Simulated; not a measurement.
# B3NaBa4H6, PBE: a self-consistent calculation at fixed positions

Program: an electronic-structure code (development build), plane waves with its own PAW datasets. The cell is a slab in vacuum. It was generated, and needn't be a real material.

## Input

Lengths are in Å, energies in eV and positions fractional. Keys for the starting density, mixing and convergence are left out.

```yaml
crystal:
  lattice:
    - [6.6915, 0.0, 0.0]
    - [2.386112, 6.487841, 0.0]
    - [0.0, 0.0, 20.80696028]
  atoms:
    - { symbol: B, position: [0.562969, 0.42332, 0.41199458] }
    - { symbol: B, position: [0.860217, 0.641477, 0.54083231] }
    - { symbol: B, position: [0.340013, 0.159968, 0.54328603] }
    - { symbol: Na, position: [0.063335, 0.924427, 0.40851715] }
    - { symbol: Ba, position: [0.573295, 0.931812, 0.41572731] }
    - { symbol: Ba, position: [0.086223, 0.416061, 0.41287729] }
    - { symbol: Ba, position: [0.83932, 0.153849, 0.53787215] }
    - { symbol: Ba, position: [0.334141, 0.66432, 0.53945986] }
    - { symbol: H, position: [0.420867, 0.549869, 0.41347382] }
    - { symbol: H, position: [0.725646, 0.582148, 0.58660878] }
    - { symbol: H, position: [0.749493, 0.258398, 0.41051617] }
    - { symbol: H, position: [0.912823, 0.729675, 0.49424822] }
    - { symbol: H, position: [0.260127, 0.066704, 0.49954363] }
    - { symbol: H, position: [0.405088, 0.238296, 0.59148286] }
kpoints:
  mp_grid: { grid: [3, 3, 1], shift: [0.0, 0.0, 0.0] }
magnetization:
  spin_polarized: false
scf:
  occupations: { method: fermi_dirac }
  lower_state_search: "off"
hamiltonian:
  pseudopotentials: { kind: paw }
  xc: pbe
efield:
  axis: 3
  dipole_correction: true
  amplitude: 0.029
basis:
  ecutwfc: 420
```

## Result

- Free energy: -25840.7932 eV per cell, -1845.7709 eV per atom (its zero depends on the PAW datasets)
- Energy extrapolated to zero smearing: -25840.6307 eV per cell
- Valence electrons: 64
- k-points at the start of the run: 5
- Spin: not polarised

Electrons near each atom are the smooth valence density's integral over a sphere (radii in Å: B 1.15, Na 1.40, Ba 1.40, H 0.66). The spheres may overlap, only waves up to 11 Å⁻¹ are summed, and the values aren't ionic charges.

| Atom | Electrons |
|---|---|
| B 1 | 2.89 |
| B 2 | 2.57 |
| B 3 | 2.65 |
| Na 4 | 8.44 |
| Ba 5 | 7.41 |
| Ba 6 | 7.40 |
| Ba 7 | 7.39 |
| Ba 8 | 7.39 |
| H 9 | 0.89 |
| H 10 | 0.63 |
| H 11 | 0.67 |
| H 12 | 0.73 |
| H 13 | 0.69 |
| H 14 | 0.70 |

Long-wave Fourier components of the smooth valence density, as its integral over the cell times exp(-iG·r), in electrons:

| h k l | d, Å | Re | Im |
|---|---|---|---|
| 0 0 1 | 20.807 | -56.7 | -10.2 |
| 0 0 2 | 10.403 | 37.9 | 15.0 |
| 0 0 3 | 6.936 | -15.1 | -12.4 |
| 0 1 0 | 6.488 | 4.42 | 1.36 |
| 1 0 0 | 6.280 | 4.24 | -2.52 |
| 0 1 1 | 6.194 | -3.01 | -3.83 |
| 0 1 -1 | 6.194 | -4.69 | 1.36 |
| 1 0 1 | 6.012 | -4.86 | -0.51 |
| 1 0 -1 | 6.012 | -2.44 | 4.81 |
| 1 1 0 | 5.575 | 5.15 | 1.47 |
| 0 1 2 | 5.505 | 0.88 | 5.28 |
| 0 1 -2 | 5.505 | 3.78 | -3.49 |
| 1 1 1 | 5.386 | -4.41 | 0.35 |
| 1 1 -1 | 5.386 | -5.72 | -2.85 |

This state isn't known to be the ground state.
